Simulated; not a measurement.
# Cl6Y2, B3LYP: a self-consistent calculation at fixed positions

Program: an electronic-structure code (development build), plane waves with its own PAW datasets. The cell is a known structure type with other elements put in, then strained and with its atoms displaced. It was generated, and needn't be a real material.

## Input

Lengths are in Å, energies in eV and positions fractional. Keys for the starting density, mixing and convergence are left out.

```yaml
crystal:
  lattice:
    - [6.628441, -0.014241, -0.00869]
    - [-3.326553, 5.667951, -0.010875]
    - [-3.32641, 1.877725, 6.126302]
  atoms:
    - { symbol: Cl, position: [0.069139, 0.583227, 0.250863] }
    - { symbol: Cl, position: [0.407229, 0.23353, 0.244392] }
    - { symbol: Cl, position: [0.766625, 0.930092, 0.245191] }
    - { symbol: Cl, position: [0.934925, 0.417979, 0.755008] }
    - { symbol: Cl, position: [0.578311, 0.75798, 0.749721] }
    - { symbol: Cl, position: [0.23503, 0.071426, 0.747209] }
    - { symbol: "Y", position: [0.170731, 0.829399, 0.503392] }
    - { symbol: "Y", position: [0.836092, 0.163409, 0.500692] }
kpoints:
  mp_grid: { grid: [2, 2, 2], shift: [0, 0, 0] }
magnetization:
  spin_polarized: false
scf:
  occupations: { method: fermi_dirac }
hamiltonian:
  pseudopotentials: { kind: paw }
  xc: b3lyp
basis:
  ecutwfc: 420
```

## Result

The hybrid ran on the mesh above. Its free energy and density were then corrected to a 4×4×3 mesh, by adding the change that a BLYP run showed between the two meshes.

- Free energy: -14249.6510 eV per cell, -1781.2064 eV per atom (its zero depends on the PAW datasets)
- Valence electrons: 64
- k-points at the start of the run: 8
- Spin: not polarised

Electrons near each atom are the smooth valence density's integral over a sphere (radii in Å: Cl 1.28, Y 1.40). The spheres may overlap, only waves up to 11 Å⁻¹ are summed, and the values aren't ionic charges.

| Atom | Electrons |
|---|---|
| Cl 1 | 6.28 |
| Cl 2 | 6.26 |
| Cl 3 | 6.26 |
| Cl 4 | 6.27 |
| Cl 5 | 6.27 |
| Cl 6 | 6.28 |
| Y 7 | 8.80 |
| Y 8 | 8.76 |

Long-wave Fourier components of the smooth valence density, as its integral over the cell times exp(-iG·r), in electrons:

| h k l | d, Å | Re | Im |
|---|---|---|---|
| 0 0 1 | 6.127 | -16.8 | 0.20 |
| 1 -1 -1 | 5.471 | 9.64 | 0.03 |
| 1 0 0 | 5.445 | 9.81 | -0.78 |
| 0 1 0 | 5.418 | 9.34 | 0.20 |
| 1 -1 0 | 4.864 | -8.07 | 0.51 |
| 1 0 -1 | 4.861 | -8.52 | 0.56 |
| 0 1 1 | 4.808 | -8.48 | -0.62 |
| 1 -1 -2 | 3.584 | -5.55 | 0.63 |
| 0 1 -1 | 3.577 | -5.42 | -0.10 |
| 1 0 1 | 3.571 | -5.37 | 0.22 |
| 2 -1 -1 | 3.314 | -0.48 | -0.68 |
| 1 -2 -1 | 3.286 | -0.30 | -0.53 |
| 1 1 0 | 3.273 | -0.51 | -0.23 |
| 1 0 -2 | 3.098 | 4.45 | -0.06 |

This state isn't known to be the ground state.
